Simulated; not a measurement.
# Bi2Fe2O6, a composed functional: a self-consistent calculation at fixed positions

Program: an electronic-structure code (development build), plane waves with its own PAW datasets. The cell is a slab in vacuum. It was generated, and needn't be a real material.

## Input

Lengths are in Å, energies in eV and positions fractional. Keys for the starting density, mixing and convergence are left out.

```yaml
crystal:
  lattice:
    - [5.610112, 0.0, 0.0]
    - [2.828747, 4.756529, 0.0]
    - [0.0, 0.0, 12.849468]
  atoms:
    - { symbol: Bi, position: [0.732035, 0.75603, 0.267348] }
    - { symbol: Bi, position: [0.413371, 0.432604, 0.083934] }
    - { symbol: Fe, position: [0.079265, 0.08364, 0.140234] }
    - { symbol: Fe, position: [0.404178, 0.422142, 0.320407] }
    - { symbol: O, position: [0.196765, 0.324057, 0.214784] }
    - { symbol: O, position: [0.717492, 0.221852, 0.210001] }
    - { symbol: O, position: [0.31458, 0.734414, 0.210952] }
    - { symbol: O, position: [0.389936, 0.996103, 0.033001] }
    - { symbol: O, position: [0.984924, 0.872124, 0.039719] }
    - { symbol: O, position: [0.874028, 0.404053, 0.033235] }
kpoints:
  mp_grid: { grid: [4, 4, 1], shift: [0.0, 0.0, 0.0] }
magnetization:
  spin_polarized: false
scf:
  occupations: { method: methfessel_paxton, width: 0.0297 }
  lower_state_search: "off"
hamiltonian:
  pseudopotentials: { kind: paw }
  xc: { exchange: { pbe: 0.88, slater: 0.12 }, correlation: pbe }
basis:
  ecutwfc: 420
```

## Result

- Free energy: -37009.6763 eV per cell, -3700.9676 eV per atom (its zero depends on the PAW datasets)
- Energy extrapolated to zero smearing: -37009.6766 eV per cell
- Valence electrons: 98
- k-points at the start of the run: 10
- Spin: not polarised

Electrons near each atom are the smooth valence density's integral over a sphere (radii in Å: Bi 1.40, Fe 1.40, O 0.95). The spheres may overlap, only waves up to 11 Å⁻¹ are summed, and the values aren't ionic charges.

| Atom | Electrons |
|---|---|
| Bi 1 | 12.49 |
| Bi 2 | 12.62 |
| Fe 3 | 16.16 |
| Fe 4 | 15.38 |
| O 5 | 5.56 |
| O 6 | 5.59 |
| O 7 | 5.62 |
| O 8 | 5.32 |
| O 9 | 5.37 |
| O 10 | 5.32 |

Long-wave Fourier components of the smooth valence density, as its integral over the cell times exp(-iG·r), in electrons:

| h k l | d, Å | Re | Im |
|---|---|---|---|
| 0 0 1 | 12.850 | 35.8 | -68.6 |
| 0 0 2 | 6.425 | -17.9 | -26.3 |
| 1 1 0 | 4.843 | 11.6 | 5.18 |
| 1 0 0 | 4.822 | -6.40 | -12.7 |
| 0 1 0 | 4.756 | -7.11 | -10.4 |
| 1 1 1 | 4.532 | 13.8 | -16.6 |
| 1 1 -1 | 4.532 | 1.91 | -1.20 |
| 1 0 1 | 4.514 | 0.48 | 0.11 |
| 1 0 -1 | 4.514 | 17.2 | -13.8 |
| 0 1 1 | 4.461 | 1.37 | 0.50 |
| 0 1 -1 | 4.461 | 14.7 | -13.8 |
| 0 0 3 | 4.283 | 6.58 | -1.25 |
| 1 1 2 | 3.867 | -11.4 | -16.4 |
| 1 1 -2 | 3.867 | 14.9 | 5.27 |

This state isn't known to be the ground state.
